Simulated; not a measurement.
# P4Ti, PBE: a self-consistent calculation at fixed positions

Program: an electronic-structure code (development build), plane waves with its own PAW datasets. The cell is a known structure type with other elements put in, then strained and with its atoms displaced. It was generated, and needn't be a real material.

## Input

Lengths are in Å, energies in eV and positions fractional. Keys for the starting density, mixing and convergence are left out.

```yaml
crystal:
  lattice:
    - [0.003042, -0.000442, 4.061196]
    - [3.275165, -3.271234, 2.033408]
    - [3.271341, 3.270453, -2.028501]
  atoms:
    - { symbol: P, position: [0.387882, 0.87219, 0.6073] }
    - { symbol: P, position: [0.123136, 0.377459, 0.765339] }
    - { symbol: P, position: [0.584546, 0.172714, 0.379841] }
    - { symbol: P, position: [0.869026, 0.629802, 0.196538] }
    - { symbol: Ti, position: [0.988957, 0.008052, 0.985513] }
kpoints:
  mp_grid: { grid: [5, 4, 4], shift: [0.5, 0.0, 0.0] }
magnetization:
  spin_polarized: false
scf:
  occupations: { method: fermi_dirac }
  lower_state_search: "off"
hamiltonian:
  pseudopotentials: { kind: paw }
  xc: pbe
basis:
  ecutwfc: 420
```

## Result

- Free energy: -5521.2306 eV per cell, -1104.2461 eV per atom (its zero depends on the PAW datasets)
- Energy extrapolated to zero smearing: -5521.1635 eV per cell
- Valence electrons: 32
- k-points at the start of the run: 42
- Spin: not polarised

Electrons near each atom are the smooth valence density's integral over a sphere (radii in Å: P 1.39, Ti 1.40). The spheres may overlap, only waves up to 11 Å⁻¹ are summed, and the values aren't ionic charges.

| Atom | Electrons |
|---|---|
| P 1 | 4.36 |
| P 2 | 4.29 |
| P 3 | 4.30 |
| P 4 | 4.23 |
| Ti 5 | 10.73 |

Long-wave Fourier components of the smooth valence density, as its integral over the cell times exp(-iG·r), in electrons:

| h k l | d, Å | Re | Im |
|---|---|---|---|
| 0 1 0 | 4.628 | 8.57 | -0.89 |
| 0 0 1 | 4.627 | 5.91 | 0.83 |
| 1 1 0 | 3.453 | 3.48 | 0.15 |
| 1 1 -1 | 3.451 | 4.14 | -0.17 |
| 1 0 0 | 3.450 | 7.50 | 0.33 |
| 1 0 -1 | 3.449 | 6.63 | 0.12 |
| 0 1 1 | 3.273 | 5.99 | 0.93 |
| 0 1 -1 | 3.271 | 4.55 | -0.69 |
| 1 2 0 | 2.376 | 8.19 | -0.46 |
| 1 1 1 | 2.376 | 6.54 | 0.58 |
| 1 2 -1 | 2.375 | 5.39 | -0.50 |
| 1 0 1 | 2.374 | 8.85 | 1.37 |
| 1 1 -2 | 2.373 | 8.70 | -1.50 |
| 1 -1 -1 | 2.373 | 9.15 | 0.34 |

This state isn't known to be the ground state.
